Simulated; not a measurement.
# HgHN3, a composed functional: a self-consistent calculation at fixed positions

Program: an electronic-structure code (development build), plane waves with its own PAW datasets. The system is an isolated atom, molecule or cluster in a periodic box.

## Input

Lengths are in Å, energies in eV and positions fractional. Keys for the starting density, mixing and convergence are left out.

```yaml
crystal:
  lattice:
    - [15.588975, 0.0, 0.0]
    - [0.0, 15.588975, 0.0]
    - [0.0, 0.0, 15.588975]
  atoms:
    - { symbol: Hg, position: [0.5, 0.5, 0.5] }
    - { symbol: H, position: [0.594350948, 0.5, 0.5] }
    - { symbol: "N", position: [0.5, 0.615383878, 0.5] }
    - { symbol: "N", position: [0.384616122, 0.5, 0.5] }
    - { symbol: "N", position: [0.5, 0.384616122, 0.5] }
kpoints:
  mp_grid: { grid: [1, 1, 1], shift: [0.0, 0.0, 0.0] }
magnetization:
  spin_polarized: false
scf:
  occupations: { method: fermi_dirac }
  lower_state_search: "off"
hamiltonian:
  pseudopotentials: { kind: paw }
  xc: { exchange: rpw86, correlation: lda }
basis:
  ecutwfc: 420
```

## Result

- Free energy: -15172.4918 eV per cell, -3034.4984 eV per atom (its zero depends on the PAW datasets)
- Energy extrapolated to zero smearing: -15172.2715 eV per cell
- Valence electrons: 36
- k-points at the start of the run: 1
- Spin: not polarised

Electrons near each atom are the smooth valence density's integral over a sphere (radii in Å: Hg 1.40, H 0.66, N 1.02). The spheres may overlap, only waves up to 11 Å⁻¹ are summed, and the values aren't ionic charges.

| Atom | Electrons |
|---|---|
| Hg 1 | 20.17 |
| H 2 | 0.83 |
| N 3 | 4.58 |
| N 4 | 4.58 |
| N 5 | 4.58 |

Long-wave Fourier components of the smooth valence density, as its integral over the cell times exp(-iG·r), in electrons:

| h k l | d, Å | Re | Im |
|---|---|---|---|
| 0 0 1 | 15.589 | -35.3 | 0.00 |
| 0 1 0 | 15.589 | -32.7 | 0.00 |
| 1 0 0 | 15.589 | -33.8 | -2.84 |
| 0 1 1 | 11.023 | 32.1 | 0.00 |
| 0 1 -1 | 11.023 | 32.1 | 0.00 |
| 1 0 1 | 11.023 | 33.2 | 2.79 |
| 1 0 -1 | 11.023 | 33.2 | 2.79 |
| 1 1 0 | 11.023 | 30.7 | 2.78 |
| 1 -1 0 | 11.023 | 30.7 | 2.78 |
| 1 1 1 | 9.000 | -30.1 | -2.73 |
| 1 1 -1 | 9.000 | -30.1 | -2.73 |
| 1 -1 1 | 9.000 | -30.1 | -2.73 |
| 1 -1 -1 | 9.000 | -30.1 | -2.73 |
| 0 0 2 | 7.795 | 33.4 | 0.00 |

This state isn't known to be the ground state.
